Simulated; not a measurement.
# TmGa3, PBE +U: a self-consistent calculation at fixed positions

Program: an electronic-structure code (development build), plane waves with its own PAW datasets. The cell is strained, with displaced atoms. It was generated, and needn't be a real material.

## Input

Lengths are in Å, energies in eV and positions fractional. Keys for the starting density, mixing and convergence are left out.

```yaml
crystal:
  lattice:
    - [4.215343, 0.049124, 0.014609]
    - [0.049124, 4.241842, -0.028332]
    - [0.014609, -0.028332, 4.253337]
  atoms:
    - { symbol: Tm, position: [0.971883, 0.044034, 0.030892], spin: 2.0 }
    - { symbol: Ga, position: [0.041588, 0.520116, 0.532039] }
    - { symbol: Ga, position: [0.489874, 0.995643, 0.452638] }
    - { symbol: Ga, position: [0.427906, 0.512037, 0.973859] }
kpoints:
  mp_grid: { grid: [4, 4, 4], shift: [0.0, 0.0, 0.0] }
magnetization:
  spin_polarized: true
scf:
  occupations: { method: tetrahedron }
hamiltonian:
  pseudopotentials: { kind: paw }
  xc: pbe
  hubbard:
    projectors: all-electron-ortho-atomic
    sites: [{ species: Tm, l: f, u_eff: 5.16 }]
basis:
  ecutwfc: 420
```

## Result

- Free energy: -24261.0890 eV per cell, -6065.2722 eV per atom (its zero depends on the PAW datasets)
- Valence electrons: 62
- k-points at the start of the run: 36
- Spin: collinear
- Total spin moment of the cell: about 1.6 μB

Electrons near each atom are the smooth valence density's integral over a sphere (radii in Å: Tm 1.40, Ga 1.40). The spheres may overlap, only waves up to 11 Å⁻¹ are summed, and the values aren't ionic charges. The spin moments are the program's own, from other spheres that don't overlap.

| Atom | Electrons | Spin moment, μB |
|---|---|---|
| Tm 1 | 21.04 | 1.55 |
| Ga 2 | 12.11 | 0.00 |
| Ga 3 | 12.06 | 0.00 |
| Ga 4 | 12.12 | 0.00 |

Eigenvalues of the Hubbard occupation matrices (spin up; spin down):

- Tm 1 4f: 1.00 1.00 1.00 1.00 1.00 1.00 1.00; 0.00 0.47 0.99 0.99 1.00 1.00 1.00

Long-wave Fourier components of the smooth valence density, as its integral over the cell times exp(-iG·r), in electrons:

| h k l | d, Å | Re | Im |
|---|---|---|---|
| 0 0 1 | 4.253 | 8.12 | -2.86 |
| 0 1 0 | 4.241 | 7.32 | -2.65 |
| 1 0 0 | 4.214 | 8.36 | -4.78 |
| 1 1 0 | 3.025 | 6.61 | 4.41 |
| 0 1 -1 | 3.023 | 7.13 | 4.01 |
| 1 0 1 | 3.004 | 8.63 | 1.71 |
| 1 0 -1 | 2.983 | 5.61 | 1.49 |
| 0 1 1 | 2.983 | 4.88 | -13.7 |
| 1 -1 0 | 2.955 | 3.81 | 12.2 |
| 1 1 -1 | 2.470 | 37.4 | -0.15 |
| 1 1 1 | 2.460 | 34.1 | -1.25 |
| 1 -1 1 | 2.443 | 34.4 | 8.59 |
| 1 -1 -1 | 2.411 | 33.7 | 9.44 |
| 0 0 2 | 2.127 | 30.8 | -1.04 |

A later search on this cell and these settings reached a lower state, so the state above isn't the ground state. An open f shell has many self-consistent states, and a run often ends in a higher one.
